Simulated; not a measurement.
# Sr3Sb6O18, r2SCAN: a self-consistent calculation at fixed positions

Program: an electronic-structure code (development build), plane waves with its own PAW datasets. The cell is a slab in vacuum. It was generated, and needn't be a real material.

## Input

Lengths are in Å, energies in eV and positions fractional. Keys for the starting density, mixing and convergence are left out.

```yaml
crystal:
  lattice:
    - [5.368771, 0.0, 0.0]
    - [2.682625, -4.629545, 0.0]
    - [0.0, 0.0, 25.827493]
  atoms:
    - { symbol: Sr, position: [0.999342, 0.995096, 0.177942] }
    - { symbol: Sr, position: [0.003923, 0.005655, 0.389857] }
    - { symbol: Sr, position: [0.006514, 0.000405, 0.601123] }
    - { symbol: Sb, position: [0.331001, 0.337081, 0.073998] }
    - { symbol: Sb, position: [0.329418, 0.33762, 0.283698] }
    - { symbol: Sb, position: [0.33604, 0.326257, 0.494681] }
    - { symbol: Sb, position: [0.67345, 0.663671, 0.073918] }
    - { symbol: Sb, position: [0.661932, 0.673954, 0.283419] }
    - { symbol: Sb, position: [0.68055, 0.655644, 0.495103] }
    - { symbol: O, position: [0.617177, 0.382982, 0.03227] }
    - { symbol: O, position: [0.616398, 0.379118, 0.243593] }
    - { symbol: O, position: [0.623243, 0.387495, 0.45436] }
    - { symbol: O, position: [0.37781, 0.997962, 0.032579] }
    - { symbol: O, position: [0.374657, 0.003821, 0.242449] }
    - { symbol: O, position: [0.3836, 0.99197, 0.453989] }
    - { symbol: O, position: [0.992845, 0.621629, 0.032152] }
    - { symbol: O, position: [0.991112, 0.629091, 0.243497] }
    - { symbol: O, position: [0.001937, 0.617777, 0.452151] }
    - { symbol: O, position: [0.618578, 0.000187, 0.115575] }
    - { symbol: O, position: [0.614641, 0.999824, 0.327684] }
    - { symbol: O, position: [0.617197, 0.000237, 0.536041] }
    - { symbol: O, position: [0.378106, 0.622774, 0.114539] }
    - { symbol: O, position: [0.379958, 0.618097, 0.326004] }
    - { symbol: O, position: [0.376533, 0.620329, 0.536737] }
    - { symbol: O, position: [0.001822, 0.374601, 0.11368] }
    - { symbol: O, position: [0.000307, 0.380547, 0.326601] }
    - { symbol: O, position: [0.006071, 0.374324, 0.535901] }
kpoints:
  mp_grid: { grid: [4, 4, 1], shift: [0.0, 0.5, 0.0] }
magnetization:
  spin_polarized: false
scf:
  occupations: { method: fermi_dirac }
  lower_state_search: "off"
hamiltonian:
  pseudopotentials: { kind: paw }
  xc: r2scan
basis:
  ecutwfc: 500
```

## Result

- Free energy: -59896.6577 eV per cell, -2218.3947 eV per atom (its zero depends on the PAW datasets)
- Energy extrapolated to zero smearing: -59896.5252 eV per cell
- Valence electrons: 228
- k-points at the start of the run: 8
- Spin: not polarised

Electrons near each atom are the smooth valence density's integral over a sphere (radii in Å: Sr 1.40, Sb 1.40, O 0.95). The spheres may overlap, only waves up to 11 Å⁻¹ are summed, and the values aren't ionic charges.

| Atom | Electrons |
|---|---|
| Sr 1 | 7.95 |
| Sr 2 | 7.94 |
| Sr 3 | 7.88 |
| Sb 4 | 13.92 |
| Sb 5 | 13.92 |
| Sb 6 | 13.93 |
| Sb 7 | 14.00 |
| Sb 8 | 13.91 |
| Sb 9 | 14.01 |
| O 10 | 5.70 |
| O 11 | 5.80 |
| O 12 | 5.81 |
| O 13 | 5.67 |
| O 14 | 5.80 |
| O 15 | 5.79 |
| O 16 | 5.73 |
| O 17 | 5.81 |
| O 18 | 5.78 |
| O 19 | 5.79 |
| O 20 | 5.77 |
| O 21 | 5.81 |
| O 22 | 5.80 |
| O 23 | 5.79 |
| O 24 | 5.77 |
| O 25 | 5.83 |
| O 26 | 5.78 |
| O 27 | 5.83 |

Long-wave Fourier components of the smooth valence density, as its integral over the cell times exp(-iG·r), in electrons:

| h k l | d, Å | Re | Im |
|---|---|---|---|
| 0 0 1 | 25.828 | -31.4 | -103 |
| 0 0 2 | 12.914 | 40.2 | -25.9 |
| 0 0 3 | 8.609 | -12.7 | -12.5 |
| 0 0 4 | 6.457 | 42.7 | -62.0 |
| 0 0 5 | 5.165 | -63.1 | -37.6 |
| 1 0 0 | 4.645 | -27.4 | -0.37 |
| 1 1 0 | 4.644 | -29.3 | -0.98 |
| 0 1 0 | 4.630 | -28.7 | 0.18 |
| 1 0 1 | 4.572 | -2.61 | 16.9 |
| 1 0 -1 | 4.572 | -2.29 | -16.3 |
| 1 1 1 | 4.570 | -1.81 | 18.0 |
| 1 1 -1 | 4.570 | -2.12 | -16.2 |
| 0 1 1 | 4.557 | -1.76 | 17.3 |
| 0 1 -1 | 4.557 | -3.01 | -15.8 |

This state isn't known to be the ground state.
